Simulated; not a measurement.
# SnNi2Cu, PBE: a self-consistent calculation at fixed positions

Program: an electronic-structure code (development build), plane waves with its own PAW datasets. The cell is strained, with displaced atoms. It was generated, and needn't be a real material.

## Input

Lengths are in Å, energies in eV and positions fractional. Keys for the starting density, mixing and convergence are left out.

```yaml
crystal:
  lattice:
    - [0.006673, 2.993276, 3.000834]
    - [2.993232, 0.004294, 3.003214]
    - [2.993273, 2.995696, 0.004253]
  atoms:
    - { symbol: Sn, position: [0.476067, 0.446056, 0.547831] }
    - { symbol: Ni, position: [0.255015, 0.268744, 0.199288] }
    - { symbol: Ni, position: [0.785194, 0.779146, 0.707012] }
    - { symbol: Cu, position: [0.979338, 0.018074, 0.030402] }
kpoints:
  mp_grid: { grid: [5, 5, 5], shift: [0.5, 0.5, 0.5] }
magnetization:
  spin_polarized: false
scf:
  occupations: { method: fermi_dirac }
  lower_state_search: "off"
hamiltonian:
  pseudopotentials: { kind: paw }
  xc: pbe
basis:
  ecutwfc: 420
```

## Result

- Free energy: -24328.3413 eV per cell, -6082.0853 eV per atom (its zero depends on the PAW datasets)
- Energy extrapolated to zero smearing: -24328.3068 eV per cell
- Valence electrons: 69
- k-points at the start of the run: 63
- Spin: not polarised

Electrons near each atom are the smooth valence density's integral over a sphere (radii in Å: Sn 1.40, Ni 1.38, Cu 1.40). The spheres may overlap, only waves up to 11 Å⁻¹ are summed, and the values aren't ionic charges.

| Atom | Electrons |
|---|---|
| Sn 1 | 12.65 |
| Ni 2 | 17.91 |
| Ni 3 | 17.92 |
| Cu 4 | 18.79 |

Long-wave Fourier components of the smooth valence density, as the integral over the cell of the density times exp(-iG·r), in electrons:

| h k l | d, Å | Re | Im |
|---|---|---|---|
| 1 1 1 | 3.463 | 1.84 | -4.48 |
| 0 0 1 | 3.457 | 7.15 | -0.03 |
| 0 1 0 | 3.457 | 7.70 | -4.93 |
| 1 0 0 | 3.453 | 9.04 | 0.29 |
| 1 1 0 | 3.000 | -4.27 | 11.6 |
| 1 0 1 | 2.992 | -4.12 | -6.68 |
| 0 1 1 | 2.990 | -4.94 | -8.00 |
| 1 2 1 | 2.120 | 37.6 | -3.42 |
| 2 1 1 | 2.119 | 38.3 | -0.99 |
| 0 1 -1 | 2.118 | 36.1 | -5.21 |
| 1 1 2 | 2.117 | 37.2 | 1.77 |
| 1 0 -1 | 2.115 | 36.2 | -2.78 |
| 1 -1 0 | 2.113 | 38.8 | 2.34 |
| 2 2 1 | 1.810 | 11.9 | -5.89 |

This state isn't known to be the ground state. Spin polarisation was switched off, and a magnetic state may lie much lower.
